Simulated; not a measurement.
# As2Co2Na2, PBE: a self-consistent calculation at fixed positions

Program: an electronic-structure code (development build), plane waves with its own PAW datasets. The cell is a known structure type with other elements put in, then strained and with its atoms displaced. It was generated, and needn't be a real material.

## Input

Lengths are in Å, energies in eV and positions fractional. Keys for the starting density, mixing and convergence are left out.

```yaml
crystal:
  lattice:
    - [4.277708, 0.035013, -0.05888]
    - [0.035013, 4.150493, 0.046344]
    - [-0.095045, 0.07481, 6.761505]
  atoms:
    - { symbol: As, position: [0.309861, 0.305185, 0.236048] }
    - { symbol: As, position: [0.722644, 0.776011, 0.770739] }
    - { symbol: Co, position: [0.718713, 0.236555, 0.032781] }
    - { symbol: Co, position: [0.297992, 0.773979, 0.046085] }
    - { symbol: Na, position: [0.217432, 0.292675, 0.660564] }
    - { symbol: Na, position: [0.719012, 0.835796, 0.415514] }
kpoints:
  mp_grid: { grid: [4, 4, 3], shift: [0.5, 0.5, 0.0] }
magnetization:
  spin_polarized: false
scf:
  occupations: { method: fermi_dirac }
  lower_state_search: "off"
hamiltonian:
  pseudopotentials: { kind: paw }
  xc: pbe
basis:
  ecutwfc: 420
```

## Result

- Free energy: -22936.8431 eV per cell, -3822.8072 eV per atom (its zero depends on the PAW datasets)
- Energy extrapolated to zero smearing: -22936.7273 eV per cell
- Valence electrons: 82
- k-points at the start of the run: 24
- Spin: not polarised

Electrons near each atom are the smooth valence density's integral over a sphere (radii in Å: As 1.40, Co 1.39, Na 1.40). The spheres may overlap, only waves up to 11 Å⁻¹ are summed, and the values aren't ionic charges.

| Atom | Electrons |
|---|---|
| As 1 | 14.20 |
| As 2 | 13.97 |
| Co 3 | 16.38 |
| Co 4 | 16.40 |
| Na 5 | 8.31 |
| Na 6 | 8.46 |

Long-wave Fourier components of the smooth valence density, as its integral over the cell times exp(-iG·r), in electrons:

| h k l | d, Å | Re | Im |
|---|---|---|---|
| 0 0 1 | 6.758 | 22.3 | -5.03 |
| 1 0 0 | 4.276 | -13.7 | 1.07 |
| 0 1 0 | 4.149 | 3.10 | -0.33 |
| 1 0 -1 | 3.660 | 6.27 | -7.05 |
| 0 1 1 | 3.572 | -10.6 | -0.17 |
| 1 0 1 | 3.568 | -19.5 | 4.65 |
| 0 1 -1 | 3.501 | 12.1 | -2.74 |
| 0 0 2 | 3.379 | 2.42 | -11.9 |
| 1 1 0 | 3.003 | -7.14 | 7.29 |
| 1 -1 0 | 2.953 | 5.41 | 10.9 |
| 1 1 -1 | 2.748 | 22.1 | 6.83 |
| 1 -1 -1 | 2.742 | -24.8 | -12.1 |
| 1 1 1 | 2.741 | 34.6 | -13.4 |
| 1 0 -2 | 2.688 | 14.9 | 5.68 |

This state isn't known to be the ground state.
